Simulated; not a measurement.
# CdGa2Se4, PBE: a self-consistent calculation at fixed positions

Program: an electronic-structure code (development build), plane waves with its own PAW datasets. The cell is a known structure type with other elements put in, at an estimated volume. It was generated, and needn't be a real material.

## Input

Lengths are in Å, energies in eV and positions fractional. Keys for the starting density, mixing and convergence are left out.

```yaml
crystal:
  lattice:
    - [0.0, 5.679816, 0.0]
    - [5.679816, 0.0, 0.0]
    - [2.839908, 2.839908, -5.625113]
  atoms:
    - { symbol: Cd, position: [0.0, 0.0, 0.0] }
    - { symbol: Ga, position: [0.75, 0.25, 0.5] }
    - { symbol: Se, position: [0.38, 0.39, 0.74] }
    - { symbol: Se, position: [0.61, 0.12, 0.26] }
    - { symbol: Se, position: [0.88, 0.87, 0.74] }
    - { symbol: Se, position: [0.13, 0.62, 0.26] }
    - { symbol: Ga, position: [0.5, 0.5, 0.0] }
kpoints:
  mp_grid: { grid: [4, 4, 3], shift: [0.5, 0.5, 0.5] }
magnetization:
  spin_polarized: false
scf:
  occupations: { method: fermi_dirac, width: 0.0117 }
  lower_state_search: "off"
hamiltonian:
  pseudopotentials: { kind: paw }
  xc: pbe
basis:
  ecutwfc: 420
```

## Result

- Free energy: -37700.8158 eV per cell, -5385.8308 eV per atom (its zero depends on the PAW datasets)
- Energy extrapolated to zero smearing: -37700.8158 eV per cell
- Valence electrons: 110
- k-points at the start of the run: 24
- Spin: not polarised

Electrons near each atom are the smooth valence density's integral over a sphere (radii in Å: Cd 1.40, Ga 1.40, Se 1.40). The spheres may overlap, only waves up to 11 Å⁻¹ are summed, and the values aren't ionic charges.

| Atom | Electrons |
|---|---|
| Cd 1 | 18.90 |
| Ga 2 | 12.05 |
| Se 3 | 15.06 |
| Se 4 | 15.06 |
| Se 5 | 15.06 |
| Se 6 | 15.06 |
| Ga 7 | 12.05 |

Long-wave Fourier components of the smooth valence density, as its integral over the cell times exp(-iG·r), in electrons:

| h k l | d, Å | Re | Im |
|---|---|---|---|
| 0 0 1 | 5.625 | 13.9 | 0.00 |
| 0 1 0 | 5.070 | 4.78 | -9.77 |
| 0 1 1 | 5.070 | 4.78 | 9.77 |
| 1 0 0 | 5.070 | 4.78 | 9.77 |
| 1 0 1 | 5.070 | 4.78 | -9.77 |
| 1 1 1 | 4.016 | 15.6 | 0.00 |
| 1 -1 0 | 4.016 | 15.6 | 0.00 |
| 1 1 0 | 3.269 | 33.1 | 45.8 |
| 1 1 2 | 3.269 | 33.1 | -45.8 |
| 1 -1 1 | 3.269 | 33.1 | 45.8 |
| 1 -1 -1 | 3.269 | 33.1 | -45.8 |
| 0 1 2 | 3.130 | 5.73 | -9.95 |
| 0 1 -1 | 3.130 | 5.73 | 9.95 |
| 1 0 2 | 3.130 | 5.73 | 9.95 |

This state isn't known to be the ground state.
